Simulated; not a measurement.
# BaHg2, HSE06: a self-consistent calculation at fixed positions

Program: an electronic-structure code (development build), plane waves with its own PAW datasets. The cell is a known structure type with other elements put in, at an estimated volume. It was generated, and needn't be a real material.

## Input

Lengths are in Å, energies in eV and positions fractional. Keys for the starting density, mixing and convergence are left out.

```yaml
crystal:
  lattice:
    - [0.0, 3.523445, 3.523445]
    - [3.523445, 0.0, 3.523445]
    - [3.523445, 3.523445, 0.0]
  atoms:
    - { symbol: Ba, position: [0.0, 0.0, 0.0] }
    - { symbol: Hg, position: [0.25, 0.25, 0.25] }
    - { symbol: Hg, position: [0.75, 0.75, 0.75] }
kpoints:
  mp_grid: { grid: [3, 3, 3], shift: [0, 0, 0] }
magnetization:
  spin_polarized: false
scf:
  occupations: { method: gaussian, width: 0.0834 }
hamiltonian:
  pseudopotentials: { kind: paw }
  xc: hse06
basis:
  ecutwfc: 420
```

## Result

The hybrid ran on the mesh above. Its free energy and density were then corrected to a 5×5×5 mesh, by adding the change that a PBE run showed between the two meshes.

- Free energy: -33587.2861 eV per cell, -11195.7620 eV per atom (its zero depends on the PAW datasets)
- Valence electrons: 50
- k-points at the start of the run: 4
- Spin: not polarised

Electrons near each atom are the smooth valence density's integral over a sphere (radii in Å: Ba 1.40, Hg 1.40). The spheres may overlap, only waves up to 11 Å⁻¹ are summed, and the values aren't ionic charges.

| Atom | Electrons |
|---|---|
| Ba 1 | 7.57 |
| Hg 2 | 18.69 |
| Hg 3 | 18.69 |

Long-wave Fourier components of the smooth valence density, as its integral over the cell times exp(-iG·r), in electrons:

| h k l | d, Å | Re | Im |
|---|---|---|---|
| 0 0 1 | 4.069 | 5.25 | 0.00 |
| 0 1 0 | 4.069 | 5.25 | 0.00 |
| 1 0 0 | 4.069 | 5.25 | 0.00 |
| 1 1 1 | 4.069 | 5.25 | 0.00 |
| 0 1 1 | 3.523 | -23.7 | 0.00 |
| 1 0 1 | 3.523 | -23.7 | 0.00 |
| 1 1 0 | 3.523 | -23.7 | 0.00 |
| 0 1 -1 | 2.491 | 23.2 | 0.00 |
| 1 0 -1 | 2.491 | 23.2 | 0.00 |
| 1 1 2 | 2.491 | 23.2 | 0.00 |
| 1 2 1 | 2.491 | 23.2 | 0.00 |
| 1 -1 0 | 2.491 | 23.2 | 0.00 |
| 2 1 1 | 2.491 | 23.2 | 0.00 |
| 0 1 2 | 2.125 | 1.24 | 0.00 |

This state isn't known to be the ground state.
